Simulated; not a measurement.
# W, a composed functional: a self-consistent calculation at fixed positions

Program: an electronic-structure code (development build), plane waves with its own PAW datasets. The cell is a known structure type with other elements put in, then strained and with its atoms displaced. It was generated, and needn't be a real material.

## Input

Lengths are in Å, energies in eV and positions fractional. Keys for the starting density, mixing and convergence are left out.

```yaml
crystal:
  lattice:
    - [-0.005802, 1.966837, 1.984525]
    - [2.089774, -0.047531, 2.026255]
    - [2.096212, 2.015005, -0.05397]
  atoms:
    - { symbol: W, position: [0.050942, 0.985481, 0.017032] }
kpoints:
  mp_grid: { grid: [5, 5, 5], shift: [0, 0, 0] }
magnetization:
  spin_polarized: false
scf:
  occupations: { method: fermi_dirac, width: 0.011 }
hamiltonian:
  pseudopotentials: { kind: paw }
  xc:
    exchange: pbe
    correlation: pbe
    exx: [{ coeff: 0.28, omega: 0.668 }, { coeff: 0.055 }]
basis:
  ecutwfc: 420
```

## Result

The hybrid ran on the mesh above. Its free energy and density were then corrected to a 8×7×7 mesh, by adding the change that a PBE run showed between the two meshes.

- Free energy: -10384.7647 eV per cell, -10384.7647 eV per atom (its zero depends on the PAW datasets)
- Valence electrons: 14
- k-points at the start of the run: 63
- Spin: not polarised

Electrons near each atom are the smooth valence density's integral over a sphere (radii in Å: W 1.40). The spheres may overlap, only waves up to 11 Å⁻¹ are summed, and the values aren't ionic charges.

| Atom | Electrons |
|---|---|
| W 1 | 12.45 |

Long-wave Fourier components of the smooth valence density, as its integral over the cell times exp(-iG·r), in electrons:

| h k l | d, Å | Re | Im |
|---|---|---|---|
| 0 0 1 | 2.406 | 5.34 | -0.57 |
| 0 1 0 | 2.396 | 5.31 | 0.48 |
| 1 0 0 | 2.329 | 4.81 | -1.59 |
| 1 1 1 | 2.321 | 4.75 | -1.66 |
| 0 1 1 | 2.096 | 4.19 | -0.07 |
| 1 1 0 | 2.031 | 3.82 | -0.89 |
| 1 0 1 | 2.013 | 3.50 | -1.59 |
| 0 1 -1 | 1.465 | 1.70 | 0.34 |
| 1 0 -1 | 1.463 | 1.68 | -0.36 |
| 1 2 1 | 1.454 | 1.63 | -0.41 |
| 1 1 2 | 1.452 | 1.52 | -0.72 |
| 1 -1 0 | 1.452 | 1.54 | -0.67 |
| 2 1 1 | 1.397 | 1.19 | -0.91 |
| 0 1 2 | 1.263 | 0.85 | -0.10 |

This state isn't known to be the ground state.
